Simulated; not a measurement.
# Pd5TlSe, PBE0: a self-consistent calculation at fixed positions

Program: an electronic-structure code (development build), plane waves with its own PAW datasets. The cell is a known structure type with other elements put in, then strained and with its atoms displaced. It was generated, and needn't be a real material.

## Input

Lengths are in Å, energies in eV and positions fractional. Keys for the starting density, mixing and convergence are left out.

```yaml
crystal:
  lattice:
    - [4.188455, -0.003115, 0.024203]
    - [-0.003115, 4.155494, -0.040845]
    - [0.04251, -0.071737, 7.389891]
  atoms:
    - { symbol: Pd, position: [0.495801, 0.005977, 0.721574] }
    - { symbol: Pd, position: [0.000512, 0.503514, 0.728343] }
    - { symbol: Pd, position: [0.496141, 0.007152, 0.277985] }
    - { symbol: Pd, position: [0.999808, 0.492768, 0.277156] }
    - { symbol: Pd, position: [0.011484, 0.001376, 0.990359] }
    - { symbol: Tl, position: [0.495205, 0.49782, 0.997263] }
    - { symbol: Se, position: [0.000736, 0.000711, 0.507586] }
kpoints:
  mp_grid: { grid: [3, 3, 2], shift: [0, 0, 0] }
magnetization:
  spin_polarized: false
scf:
  occupations: { method: methfessel_paxton, width: 0.2667 }
hamiltonian:
  pseudopotentials: { kind: paw }
  xc: pbe0
basis:
  ecutwfc: 420
```

## Result

The hybrid ran on the mesh above. Its free energy and density were then corrected to a 4×4×3 mesh, by adding the change that a PBE run showed between the two meshes.

- Free energy: -51790.8624 eV per cell, -7398.6946 eV per atom (its zero depends on the PAW datasets)
- Valence electrons: 119
- k-points at the start of the run: 10
- Spin: not polarised

Electrons near each atom are the smooth valence density's integral over a sphere (radii in Å: Pd 1.40, Tl 1.40, Se 1.40). The spheres may overlap, only waves up to 11 Å⁻¹ are summed, and the values aren't ionic charges.

| Atom | Electrons |
|---|---|
| Pd 1 | 17.28 |
| Pd 2 | 17.28 |
| Pd 3 | 17.21 |
| Pd 4 | 17.22 |
| Pd 5 | 17.25 |
| Tl 6 | 11.31 |
| Se 7 | 15.05 |

Long-wave Fourier components of the smooth valence density, as its integral over the cell times exp(-iG·r), in electrons:

| h k l | d, Å | Re | Im |
|---|---|---|---|
| 0 0 1 | 7.388 | 2.38 | 1.98 |
| 1 0 0 | 4.188 | 17.9 | -2.13 |
| 0 1 0 | 4.155 | 17.9 | -1.82 |
| 0 0 2 | 3.694 | -17.0 | 1.57 |
| 1 0 1 | 3.662 | -6.20 | 0.28 |
| 0 1 -1 | 3.652 | -6.60 | -1.07 |
| 1 0 -1 | 3.626 | -6.46 | -2.34 |
| 0 1 1 | 3.592 | -8.45 | 1.22 |
| 1 -1 0 | 2.952 | -17.1 | -1.87 |
| 1 1 0 | 2.948 | -17.1 | -0.62 |
| 0 1 -2 | 2.788 | 14.9 | 1.51 |
| 1 0 2 | 2.786 | 14.5 | 0.44 |
| 1 -1 1 | 2.762 | 14.7 | 0.81 |
| 1 0 -2 | 2.755 | 14.3 | -1.39 |

This state isn't known to be the ground state.
